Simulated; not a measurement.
# Mg2Br8, PBE: a self-consistent calculation at fixed positions

Program: an electronic-structure code (development build), plane waves with its own PAW datasets. The cell is disordered. It was generated, and needn't be a real material.

## Input

Lengths are in Å, energies in eV and positions fractional. Keys for the starting density, mixing and convergence are left out.

```yaml
crystal:
  lattice:
    - [6.876578, -0.825873, 1.033878]
    - [0.207306, 6.471653, 0.580303]
    - [0.476022, -0.588894, 7.053886]
  atoms:
    - { symbol: Mg, position: [0.993146, 0.740771, 0.089663] }
    - { symbol: Mg, position: [0.761516, 0.247307, 0.404063] }
    - { symbol: Br, position: [0.626377, 0.719132, 0.467975] }
    - { symbol: Br, position: [0.195926, 0.657309, 0.437579] }
    - { symbol: Br, position: [0.292172, 0.208912, 0.041672] }
    - { symbol: Br, position: [0.556524, 0.876108, 0.084251] }
    - { symbol: Br, position: [0.891331, 0.933986, 0.708342] }
    - { symbol: Br, position: [0.292896, 0.124854, 0.462815] }
    - { symbol: Br, position: [0.056698, 0.370684, 0.785273] }
    - { symbol: Br, position: [0.645058, 0.494172, 0.841973] }
kpoints:
  mp_grid: { grid: [3, 3, 3], shift: [0.5, 0.5, 0.0] }
magnetization:
  spin_polarized: false
scf:
  occupations: { method: fermi_dirac, width: 0.0772 }
  lower_state_search: "off"
hamiltonian:
  pseudopotentials: { kind: paw }
  xc: pbe
basis:
  ecutwfc: 420
```

## Result

- Free energy: -26112.0751 eV per cell, -2611.2075 eV per atom (its zero depends on the PAW datasets)
- Energy extrapolated to zero smearing: -26111.9664 eV per cell
- Valence electrons: 76
- k-points at the start of the run: 14
- Spin: not polarised

Electrons near each atom are the smooth valence density's integral over a sphere (radii in Å: Mg 1.40, Br 1.40). The spheres may overlap, only waves up to 11 Å⁻¹ are summed, and the values aren't ionic charges.

| Atom | Electrons |
|---|---|
| Mg 1 | 8.41 |
| Mg 2 | 8.38 |
| Br 3 | 5.92 |
| Br 4 | 5.91 |
| Br 5 | 5.86 |
| Br 6 | 5.90 |
| Br 7 | 5.93 |
| Br 8 | 5.90 |
| Br 9 | 5.86 |
| Br 10 | 5.91 |

Long-wave Fourier components of the smooth valence density, as its integral over the cell times exp(-iG·r), in electrons:

| h k l | d, Å | Re | Im |
|---|---|---|---|
| 0 0 1 | 6.914 | -3.06 | -2.60 |
| 1 0 0 | 6.807 | 5.05 | 4.81 |
| 0 1 0 | 6.482 | 0.57 | 2.86 |
| 1 0 1 | 5.505 | -0.38 | 1.74 |
| 1 -1 0 | 4.885 | 1.62 | -4.03 |
| 0 1 1 | 4.789 | 2.97 | 0.81 |
| 0 1 -1 | 4.670 | -4.50 | 9.79 |
| 1 1 0 | 4.524 | -4.92 | 1.79 |
| 1 0 -1 | 4.385 | 4.91 | -6.61 |
| 1 -1 1 | 4.286 | 2.20 | 2.71 |
| 1 1 1 | 4.112 | -6.73 | 4.51 |
| 1 -1 -1 | 3.748 | 10.4 | -15.1 |
| 1 1 -1 | 3.527 | -13.7 | 4.77 |
| 0 0 2 | 3.457 | 11.8 | 4.01 |

This state isn't known to be the ground state.
